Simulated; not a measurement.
# Ba3SrOSb2, r2SCAN: a self-consistent calculation at fixed positions

Program: an electronic-structure code (development build), plane waves with its own PAW datasets. The cell is a crystal's, with a point defect. It was generated, and needn't be a real material.

## Input

Lengths are in Å, energies in eV and positions fractional. Keys for the starting density, mixing and convergence are left out.

```yaml
crystal:
  lattice:
    - [0.167481, 5.042496, 0.067011]
    - [5.090188, 0.167481, 0.172248]
    - [2.326728, 2.487457, -9.199057]
  atoms:
    - { symbol: Ba, position: [0.279916, 0.351743, 0.348126] }
    - { symbol: Sr, position: [0.655078, 0.682496, 0.632169] }
    - { symbol: O, position: [0.459287, 0.507024, 0.999677] }
    - { symbol: Sb, position: [0.161986, 0.110476, 0.728981] }
    - { symbol: Sb, position: [0.845325, 0.899971, 0.259276] }
    - { symbol: Ba, position: [0.466502, 0.987301, 0.004924] }
    - { symbol: Ba, position: [0.993497, 0.46029, 0.993721] }
kpoints:
  mp_grid: { grid: [4, 4, 2], shift: [0.5, 0.0, 0.5] }
magnetization:
  spin_polarized: false
scf:
  occupations: { method: fermi_dirac }
  lower_state_search: "off"
hamiltonian:
  pseudopotentials: { kind: paw }
  xc: r2scan
total_charge: -1
basis:
  ecutwfc: 500
```

## Result

- Free energy: -35014.7326 eV per cell, -5002.1047 eV per atom (its zero depends on the PAW datasets)
- Energy extrapolated to zero smearing: -35014.6599 eV per cell
- Valence electrons: 77
- k-points at the start of the run: 16
- Spin: not polarised

Electrons near each atom are the smooth valence density's integral over a sphere (radii in Å: Ba 1.40, Sr 1.40, O 0.95, Sb 1.40). The spheres may overlap, only waves up to 11 Å⁻¹ are summed, and the values aren't ionic charges.

| Atom | Electrons |
|---|---|
| Ba 1 | 7.39 |
| Sr 2 | 8.00 |
| O 3 | 5.69 |
| Sb 4 | 13.24 |
| Sb 5 | 13.27 |
| Ba 6 | 7.52 |
| Ba 7 | 7.53 |

Long-wave Fourier components of the smooth valence density, as its integral over the cell times exp(-iG·r), in electrons:

| h k l | d, Å | Re | Im |
|---|---|---|---|
| 0 0 1 | 9.301 | 9.61 | -0.53 |
| 0 1 0 | 4.978 | 7.35 | -0.20 |
| 1 0 0 | 4.886 | 2.95 | -3.22 |
| 1 0 1 | 4.831 | 7.86 | -4.06 |
| 0 1 1 | 4.816 | 3.04 | -1.63 |
| 0 0 2 | 4.651 | -8.31 | -2.64 |
| 0 1 -1 | 4.058 | -9.45 | -1.25 |
| 1 0 -1 | 3.952 | -13.8 | -0.15 |
| 1 0 2 | 3.865 | -9.96 | 1.36 |
| 0 1 2 | 3.808 | -13.8 | -1.64 |
| 1 1 1 | 3.695 | 27.1 | -0.40 |
| 1 1 0 | 3.512 | -11.0 | -2.76 |
| 1 -1 0 | 3.463 | 24.2 | 4.76 |
| 1 1 2 | 3.361 | -11.2 | -1.95 |

This state isn't known to be the ground state.
